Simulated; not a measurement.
# In2Si2O7Se, a composed functional: a self-consistent calculation at fixed positions

Program: an electronic-structure code (development build), plane waves with its own PAW datasets. The cell is a crystal's, with a point defect. It was generated, and needn't be a real material.

## Input

Lengths are in Å, energies in eV and positions fractional. Keys for the starting density, mixing and convergence are left out.

```yaml
crystal:
  lattice:
    - [3.52844, 4.487571, 0.017204]
    - [3.663716, -4.591748, 0.019915]
    - [1.118403, -0.015126, -4.905905]
  atoms:
    - { symbol: In, position: [0.346724, 0.72227, 0.99149] }
    - { symbol: In, position: [0.675838, 0.272413, 0.002944] }
    - { symbol: Si, position: [0.197449, 0.201573, 0.62389] }
    - { symbol: Si, position: [0.755645, 0.775459, 0.4147] }
    - { symbol: O, position: [0.032083, 0.992467, 0.505538] }
    - { symbol: O, position: [0.388443, 0.38539, 0.308587] }
    - { symbol: O, position: [0.627176, 0.602388, 0.705916] }
    - { symbol: O, position: [0.377484, 0.098253, 0.762707] }
    - { symbol: O, position: [0.924773, 0.593295, 0.215341] }
    - { symbol: O, position: [0.578812, 0.920996, 0.254892] }
    - { symbol: O, position: [0.101915, 0.385433, 0.741957] }
    - { symbol: Se, position: [0.69483, 0.253969, 0.511443] }
kpoints:
  mp_grid: { grid: [4, 3, 4], shift: [0.5, 0.0, 0.0] }
magnetization:
  spin_polarized: false
scf:
  occupations: { method: fermi_dirac, width: 0.1208 }
  lower_state_search: "off"
hamiltonian:
  pseudopotentials: { kind: paw }
  xc:
    exchange: { pbe: { weight: 1.0, kappa: 0.561, mu: 0.1606 } }
    correlation: pbe
basis:
  ecutwfc: 420
```

## Result

- Free energy: -21704.5803 eV per cell, -1808.7150 eV per atom (its zero depends on the PAW datasets)
- Energy extrapolated to zero smearing: -21704.5273 eV per cell
- Valence electrons: 92
- k-points at the start of the run: 24
- Spin: not polarised

Electrons near each atom are the smooth valence density's integral over a sphere (radii in Å: In 1.40, Si 1.40, O 0.95, Se 1.40). The spheres may overlap, only waves up to 11 Å⁻¹ are summed, and the values aren't ionic charges.

| Atom | Electrons |
|---|---|
| In 1 | 11.24 |
| In 2 | 11.50 |
| Si 3 | 8.09 |
| Si 4 | 5.24 |
| O 5 | 5.81 |
| O 6 | 5.62 |
| O 7 | 5.75 |
| O 8 | 5.93 |
| O 9 | 5.54 |
| O 10 | 5.75 |
| O 11 | 5.85 |
| Se 12 | 15.18 |

Long-wave Fourier components of the smooth valence density, as its integral over the cell times exp(-iG·r), in electrons:

| h k l | d, Å | Re | Im |
|---|---|---|---|
| 0 1 0 | 5.631 | -5.15 | -15.3 |
| 1 0 0 | 5.476 | -16.6 | 11.2 |
| 0 0 1 | 4.912 | -4.54 | 2.31 |
| 1 -1 0 | 4.538 | -14.9 | -5.49 |
| 0 1 1 | 4.069 | 1.35 | 12.7 |
| 1 0 1 | 4.010 | -1.22 | -8.91 |
| 1 1 0 | 3.509 | 11.3 | 0.99 |
| 0 1 -1 | 3.418 | -12.5 | 12.1 |
| 1 0 -1 | 3.382 | -12.2 | -9.76 |
| 1 -1 1 | 3.334 | -11.2 | 7.41 |
| 1 -1 -1 | 3.333 | -12.2 | 2.30 |
| 1 1 1 | 3.203 | 10.3 | -2.75 |
| 0 2 0 | 2.816 | -13.3 | 0.23 |
| 1 -2 0 | 2.808 | 11.1 | -10.1 |

This state isn't known to be the ground state.
